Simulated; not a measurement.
# GaHGeCa, PBE with spin-orbit coupling: a self-consistent calculation at fixed positions

Program: an electronic-structure code (development build), plane waves with its own PAW datasets. The cell is strained, with displaced atoms. It was generated, and needn't be a real material.

## Input

Lengths are in Å, energies in eV and positions fractional. Keys for the starting density, mixing and convergence are left out.

```yaml
crystal:
  lattice:
    - [1.954395, 3.536542, 0.012781]
    - [-2.038939, 3.585353, 0.03646]
    - [-0.027379, 0.032871, 4.623451]
  atoms:
    - { symbol: Ga, position: [0.649572, 0.676612, 0.568632] }
    - { symbol: H, position: [0.65701, 0.699468, 0.934791] }
    - { symbol: Ge, position: [0.351733, 0.317754, 0.440071] }
    - { symbol: Ca, position: [0.027012, 0.015617, 0.988806] }
kpoints:
  mp_grid: { grid: [5, 5, 4], shift: [0.0, 0.5, 0.0] }
magnetization:
  noncollinear: true
  spin_orbit: true
scf:
  occupations: { method: gaussian, width: 0.0275 }
hamiltonian:
  pseudopotentials: { kind: paw_fr }
  xc: pbe
basis:
  ecutwfc: 420
```

## Result

- Free energy: -9912.4209 eV per cell, -2478.1052 eV per atom (its zero depends on the PAW datasets)
- Energy extrapolated to zero smearing: -9912.4209 eV per cell
- Valence electrons: 38
- k-points at the start of the run: 51
- Spin: spinor wavefunctions, with every site's spin moment under 0.01 μB

Electrons near each atom are the smooth valence density's integral over a sphere (radii in Å: Ga 1.40, H 0.66, Ge 1.40, Ca 1.40). The spheres may overlap, only waves up to 11 Å⁻¹ are summed, and the values aren't ionic charges.

| Atom | Electrons |
|---|---|
| Ga 1 | 12.40 |
| H 2 | 0.69 |
| Ge 3 | 13.17 |
| Ca 4 | 8.49 |

Long-wave Fourier components of the smooth valence density, as its integral over the cell times exp(-iG·r), in electrons:

| h k l | d, Å | Re | Im |
|---|---|---|---|
| 0 0 1 | 4.623 | -12.6 | 1.09 |
| 1 1 0 | 3.560 | -4.11 | -1.75 |
| 0 1 0 | 3.518 | -2.76 | -0.74 |
| 1 0 0 | 3.447 | -6.34 | -0.98 |
| 1 1 1 | 2.840 | 19.3 | -2.25 |
| 0 1 1 | 2.823 | 5.55 | 0.94 |
| 1 1 -1 | 2.802 | 5.96 | -2.59 |
| 0 1 -1 | 2.777 | 18.6 | 0.74 |
| 1 0 -1 | 2.768 | 20.4 | 0.04 |
| 1 0 1 | 2.759 | 8.69 | 0.25 |
| 0 0 2 | 2.311 | 15.7 | 0.70 |
| 1 2 0 | 2.062 | 18.4 | -1.04 |
| 2 1 0 | 2.019 | 17.9 | -1.48 |
| 1 -1 0 | 1.996 | 17.9 | -0.49 |

This state isn't known to be the ground state.
